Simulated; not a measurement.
# SeSm, a composed functional: a self-consistent calculation at fixed positions

Program: an electronic-structure code (development build), plane waves with its own PAW datasets. The cell is a known structure type with other elements put in, at an estimated volume. It was generated, and needn't be a real material.

## Input

Lengths are in Å, energies in eV and positions fractional. Keys for the starting density, mixing and convergence are left out.

```yaml
crystal:
  lattice:
    - [0.0, 3.156243, 3.156243]
    - [3.156243, 0.0, 3.156243]
    - [3.156243, 3.156243, 0.0]
  atoms:
    - { symbol: Se, position: [0.5, 0.5, 0.5] }
    - { symbol: Sm, position: [0.0, 0.0, 0.0] }
kpoints:
  mp_grid: { grid: [5, 5, 5], shift: [0.0, 0.0, 0.0] }
magnetization:
  spin_polarized: false
scf:
  occupations: { method: fermi_dirac }
  lower_state_search: "off"
hamiltonian:
  pseudopotentials: { kind: paw }
  xc: { exchange: rpw86, correlation: pbe }
basis:
  ecutwfc: 420
```

## Result

- Free energy: -13808.0791 eV per cell, -6904.0396 eV per atom (its zero depends on the PAW datasets)
- Energy extrapolated to zero smearing: -13807.6412 eV per cell
- Valence electrons: 32
- k-points at the start of the run: 10
- Spin: not polarised

Electrons near each atom are the smooth valence density's integral over a sphere (radii in Å: Se 1.40, Sm 1.40). The spheres may overlap, only waves up to 11 Å⁻¹ are summed, and the values aren't ionic charges.

| Atom | Electrons |
|---|---|
| Se 1 | 15.04 |
| Sm 2 | 13.68 |

Long-wave Fourier components of the smooth valence density, as its integral over the cell times exp(-iG·r), in electrons:

| h k l | d, Å | Re | Im |
|---|---|---|---|
| 0 0 1 | 3.644 | -2.03 | 0.00 |
| 0 1 0 | 3.644 | -2.03 | 0.00 |
| 1 0 0 | 3.644 | -2.03 | 0.00 |
| 1 1 1 | 3.644 | -2.03 | 0.00 |
| 0 1 1 | 3.156 | 20.4 | 0.00 |
| 1 0 1 | 3.156 | 20.4 | 0.00 |
| 1 1 0 | 3.156 | 20.4 | 0.00 |
| 0 1 -1 | 2.232 | 14.8 | 0.00 |
| 1 0 -1 | 2.232 | 14.8 | 0.00 |
| 1 1 2 | 2.232 | 14.8 | 0.00 |
| 1 2 1 | 2.232 | 14.8 | 0.00 |
| 1 -1 0 | 2.232 | 14.8 | 0.00 |
| 2 1 1 | 2.232 | 14.8 | 0.00 |
| 0 1 2 | 1.903 | -2.59 | 0.00 |

A later search on this cell and these settings reached a state 52 meV per atom lower, so the state above isn't the ground state.
